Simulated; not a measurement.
# Sn8Ag8Lu8, a composed functional: a self-consistent calculation at fixed positions

Program: an electronic-structure code (development build), plane waves with its own PAW datasets. The cell is a crystal's, with a point defect. It was generated, and needn't be a real material.

## Input

Lengths are in Å, energies in eV and positions fractional. Keys for the starting density, mixing and convergence are left out.

```yaml
crystal:
  lattice:
    - [6.984646, 4.203345, -0.08727]
    - [-4.57148, 8.259551, 0.185172]
    - [4.494878, 0.122584, 7.084848]
  atoms:
    - { symbol: Sn, position: [0.023675, 0.321494, 0.281573] }
    - { symbol: Sn, position: [0.030409, 0.823261, 0.27301] }
    - { symbol: Sn, position: [0.53062, 0.065401, 0.277138] }
    - { symbol: Sn, position: [0.529843, 0.557264, 0.272741] }
    - { symbol: Sn, position: [0.44769, 0.439045, 0.784493] }
    - { symbol: Ag, position: [0.446166, 0.945375, 0.779919] }
    - { symbol: Sn, position: [0.931457, 0.188697, 0.780452] }
    - { symbol: Sn, position: [0.939949, 0.699463, 0.772569] }
    - { symbol: Lu, position: [0.01258, 0.008415, 0.997756] }
    - { symbol: Lu, position: [0.000118, 0.506187, 0.998002] }
    - { symbol: Lu, position: [0.502957, 0.246696, 0.992263] }
    - { symbol: Lu, position: [0.502301, 0.746117, 0.985071] }
    - { symbol: Lu, position: [0.246045, 0.374447, 0.500209] }
    - { symbol: Lu, position: [0.2409, 0.879772, 0.516077] }
    - { symbol: Lu, position: [0.746267, 0.116345, 0.495238] }
    - { symbol: Lu, position: [0.745907, 0.622458, 0.501931] }
    - { symbol: Ag, position: [0.318756, 0.16747, 0.693377] }
    - { symbol: Ag, position: [0.323356, 0.668422, 0.681091] }
    - { symbol: Ag, position: [0.841149, 0.419122, 0.677595] }
    - { symbol: Ag, position: [0.824437, 0.925302, 0.68615] }
    - { symbol: Ag, position: [0.234407, 0.045034, 0.185175] }
    - { symbol: Sn, position: [0.232003, 0.542981, 0.186062] }
    - { symbol: Ag, position: [0.748879, 0.301036, 0.182012] }
    - { symbol: Ag, position: [0.739209, 0.801303, 0.186597] }
kpoints:
  mp_grid: { grid: [3, 2, 3], shift: [0.5, 0.0, 0.5] }
magnetization:
  spin_polarized: false
scf:
  occupations: { method: gaussian, width: 0.0111 }
  lower_state_search: "off"
hamiltonian:
  pseudopotentials: { kind: paw }
  xc:
    exchange: { pbe: { weight: 1.0, kappa: 0.567, mu: 0.235 } }
    correlation: pbe
basis:
  ecutwfc: 420
```

## Result

- Free energy: -226950.4896 eV per cell, -9456.2704 eV per atom (its zero depends on the PAW datasets)
- Energy extrapolated to zero smearing: -226950.4890 eV per cell
- Valence electrons: 464
- k-points at the start of the run: 10
- Spin: not polarised

Electrons near each atom are the smooth valence density's integral over a sphere (radii in Å: Sn 1.40, Ag 1.40, Lu 1.40). The spheres may overlap, only waves up to 11 Å⁻¹ are summed, and the values aren't ionic charges.

| Atom | Electrons |
|---|---|
| Sn 1 | 12.44 |
| Sn 2 | 12.41 |
| Sn 3 | 12.37 |
| Sn 4 | 12.39 |
| Sn 5 | 12.41 |
| Ag 6 | 18.14 |
| Sn 7 | 12.43 |
| Sn 8 | 12.41 |
| Lu 9 | 22.82 |
| Lu 10 | 22.84 |
| Lu 11 | 22.84 |
| Lu 12 | 22.80 |
| Lu 13 | 22.82 |
| Lu 14 | 22.80 |
| Lu 15 | 22.81 |
| Lu 16 | 22.81 |
| Ag 17 | 18.17 |
| Ag 18 | 18.17 |
| Ag 19 | 18.22 |
| Ag 20 | 18.23 |
| Ag 21 | 18.20 |
| Sn 22 | 12.49 |
| Ag 23 | 18.23 |
| Ag 24 | 18.18 |

Long-wave Fourier components of the smooth valence density, as the integral over the cell of the density times exp(-iG·r), in electrons:

| h k l | d, Å | Re | Im |
|---|---|---|---|
| 0 1 0 | 9.066 | 12.1 | -1.53 |
| 0 0 1 | 7.169 | -0.15 | 15.3 |
| 1 0 0 | 7.152 | -0.58 | 3.36 |
| 1 0 1 | 7.014 | 5.83 | -7.19 |
| 0 1 -1 | 6.581 | 8.74 | -4.75 |
| 1 1 0 | 6.122 | -5.56 | -9.72 |
| 1 -1 1 | 5.873 | -3.85 | -11.7 |
| 1 1 1 | 5.271 | 0.49 | -7.35 |
| 1 -1 0 | 5.216 | -2.95 | -4.43 |
| 0 1 1 | 4.990 | -2.87 | 1.51 |
| 0 2 0 | 4.533 | 8.32 | 3.92 |
| 0 2 -1 | 4.426 | -7.07 | -5.74 |
| 1 1 -1 | 4.215 | 0.04 | -1.32 |
| 1 0 -1 | 4.164 | -12.1 | 7.40 |

This state isn't known to be the ground state.
